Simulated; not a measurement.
# Gd2N2, LDA: a self-consistent calculation at fixed positions

Program: an electronic-structure code (development build), plane waves with its own PAW datasets. The cell is a known structure type with other elements put in, at an estimated volume. It was generated, and needn't be a real material.

## Input

Lengths are in Å, energies in eV and positions fractional. Keys for the starting density, mixing and convergence are left out.

```yaml
crystal:
  lattice:
    - [0.0, 2.442073, 2.442073]
    - [2.442073, 0.0, 2.442073]
    - [4.884146, 4.884146, 0.0]
  atoms:
    - { symbol: Gd, position: [0.0, 0.0, 0.0], spin: 7.0 }
    - { symbol: Gd, position: [0.0, 0.0, 0.5], spin: 7.0 }
    - { symbol: "N", position: [0.5, 0.5, 0.25], spin: 0.0 }
    - { symbol: "N", position: [0.5, 0.5, 0.75], spin: 0.0 }
kpoints:
  mp_grid: { grid: [6, 6, 3], shift: [0.0, 0.0, 0.5] }
magnetization:
  spin_polarized: true
  magnetic_field: 225.29
scf:
  occupations: { method: cold, width: 0.2544 }
hamiltonian:
  pseudopotentials: { kind: paw }
  xc: lda
basis:
  ecutwfc: 420
```

## Result

- Free energy: -19008.6277 eV per cell, -4752.1569 eV per atom (its zero depends on the PAW datasets)
- Energy extrapolated to zero smearing: -19008.6309 eV per cell
- Valence electrons: 46
- k-points at the start of the run: 16
- Spin: collinear
- Total spin moment of the cell: about 14.0 μB

Electrons near each atom are the smooth valence density's integral over a sphere (radii in Å: Gd 1.40, N 1.02). The spheres may overlap, only waves up to 11 Å⁻¹ are summed, and the values aren't ionic charges. The spin moments are the program's own, from other spheres that don't overlap.

| Atom | Electrons | Spin moment, μB |
|---|---|---|
| Gd 1 | 15.95 | 6.83 |
| Gd 2 | 15.95 | 6.83 |
| N 3 | 4.83 | -0.08 |
| N 4 | 4.83 | -0.08 |

Long-wave Fourier components of the smooth valence density, as its integral over the cell times exp(-iG·r), in electrons:

| h k l | d, Å | Re | Im |
|---|---|---|---|
| 0 0 2 | 2.820 | 13.2 | 0.00 |
| 0 1 0 | 2.820 | 13.2 | 0.00 |
| 1 0 0 | 2.820 | 13.2 | 0.00 |
| 1 1 2 | 2.820 | 13.2 | 0.00 |
| 0 1 2 | 2.442 | 22.7 | 0.00 |
| 1 0 2 | 2.442 | 22.7 | 0.00 |
| 1 1 0 | 2.442 | 22.7 | 0.00 |
| 0 1 -2 | 1.727 | 12.9 | 0.00 |
| 1 0 -2 | 1.727 | 12.9 | 0.00 |
| 1 1 4 | 1.727 | 12.9 | 0.00 |
| 1 2 2 | 1.727 | 12.9 | 0.00 |
| 1 -1 0 | 1.727 | 12.9 | 0.00 |
| 2 1 2 | 1.727 | 12.9 | 0.00 |
| 0 1 4 | 1.473 | 5.00 | 0.00 |

This state isn't known to be the ground state.
